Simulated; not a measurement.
# Cu2Ru4S8, a composed functional: a self-consistent calculation at fixed positions

Program: an electronic-structure code (development build), plane waves with its own PAW datasets. The cell is a known structure type with other elements put in, then strained and with its atoms displaced. It was generated, and needn't be a real material.

## Input

Lengths are in Å, energies in eV and positions fractional. Keys for the starting density, mixing and convergence are left out.

```yaml
crystal:
  lattice:
    - [-0.009894, 4.746817, 4.811599]
    - [4.955572, -0.102822, 4.904528]
    - [5.092427, 4.976601, -0.239678]
  atoms:
    - { symbol: Cu, position: [0.997217, 0.001034, 0.000781] }
    - { symbol: Cu, position: [0.2536, 0.247497, 0.249283] }
    - { symbol: Ru, position: [0.624819, 0.624884, 0.628994] }
    - { symbol: Ru, position: [0.129424, 0.625249, 0.619334] }
    - { symbol: Ru, position: [0.637708, 0.627335, 0.113568] }
    - { symbol: Ru, position: [0.614463, 0.130075, 0.623501] }
    - { symbol: S, position: [0.367688, 0.394476, 0.389307] }
    - { symbol: S, position: [0.396548, 0.87295, 0.864776] }
    - { symbol: S, position: [0.382507, 0.386383, 0.843411] }
    - { symbol: S, position: [0.864286, 0.39902, 0.87081] }
    - { symbol: S, position: [0.843645, 0.392236, 0.385499] }
    - { symbol: S, position: [0.871136, 0.863113, 0.864785] }
    - { symbol: S, position: [0.378878, 0.845442, 0.387592] }
    - { symbol: S, position: [0.867803, 0.866886, 0.39863] }
kpoints:
  mp_grid: { grid: [3, 3, 3], shift: [0.5, 0.5, 0.5] }
magnetization:
  spin_polarized: false
scf:
  occupations: { method: cold, width: 0.0806 }
  lower_state_search: "off"
hamiltonian:
  pseudopotentials: { kind: paw }
  xc: { exchange: r2scan, correlation: pbe }
basis:
  ecutwfc: 500
```

## Result

- Free energy: -44074.5308 eV per cell, -3148.1808 eV per atom (its zero depends on the PAW datasets)
- Energy extrapolated to zero smearing: -44074.5287 eV per cell
- Valence electrons: 150
- k-points at the start of the run: 14
- Spin: not polarised

Electrons near each atom are the smooth valence density's integral over a sphere (radii in Å: Cu 1.40, Ru 1.40, S 1.32). The spheres may overlap, only waves up to 11 Å⁻¹ are summed, and the values aren't ionic charges.

| Atom | Electrons |
|---|---|
| Cu 1 | 18.74 |
| Cu 2 | 18.62 |
| Ru 3 | 15.27 |
| Ru 4 | 15.37 |
| Ru 5 | 15.22 |
| Ru 6 | 15.22 |
| S 7 | 5.54 |
| S 8 | 5.52 |
| S 9 | 5.52 |
| S 10 | 5.52 |
| S 11 | 5.50 |
| S 12 | 5.53 |
| S 13 | 5.51 |
| S 14 | 5.47 |

Long-wave Fourier components of the smooth valence density, as its integral over the cell times exp(-iG·r), in electrons:

| h k l | d, Å | Re | Im |
|---|---|---|---|
| 0 0 1 | 5.976 | -4.02 | 4.99 |
| 0 1 0 | 5.763 | -4.42 | 4.32 |
| 1 0 0 | 5.615 | -4.05 | 3.59 |
| 1 1 1 | 5.602 | -3.59 | -4.49 |
| 0 1 1 | 5.026 | 0.48 | -0.60 |
| 1 1 0 | 4.968 | -1.07 | 0.37 |
| 1 0 1 | 4.904 | 1.01 | 0.63 |
| 0 1 -1 | 3.612 | 31.5 | 0.99 |
| 1 0 -1 | 3.584 | 31.5 | 3.85 |
| 1 1 2 | 3.553 | 31.4 | 0.72 |
| 1 2 1 | 3.485 | 31.2 | -0.49 |
| 1 -1 0 | 3.469 | 31.1 | -1.79 |
| 2 1 1 | 3.379 | 30.6 | 0.52 |
| 0 1 2 | 3.085 | 26.1 | 28.8 |

This state isn't known to be the ground state.
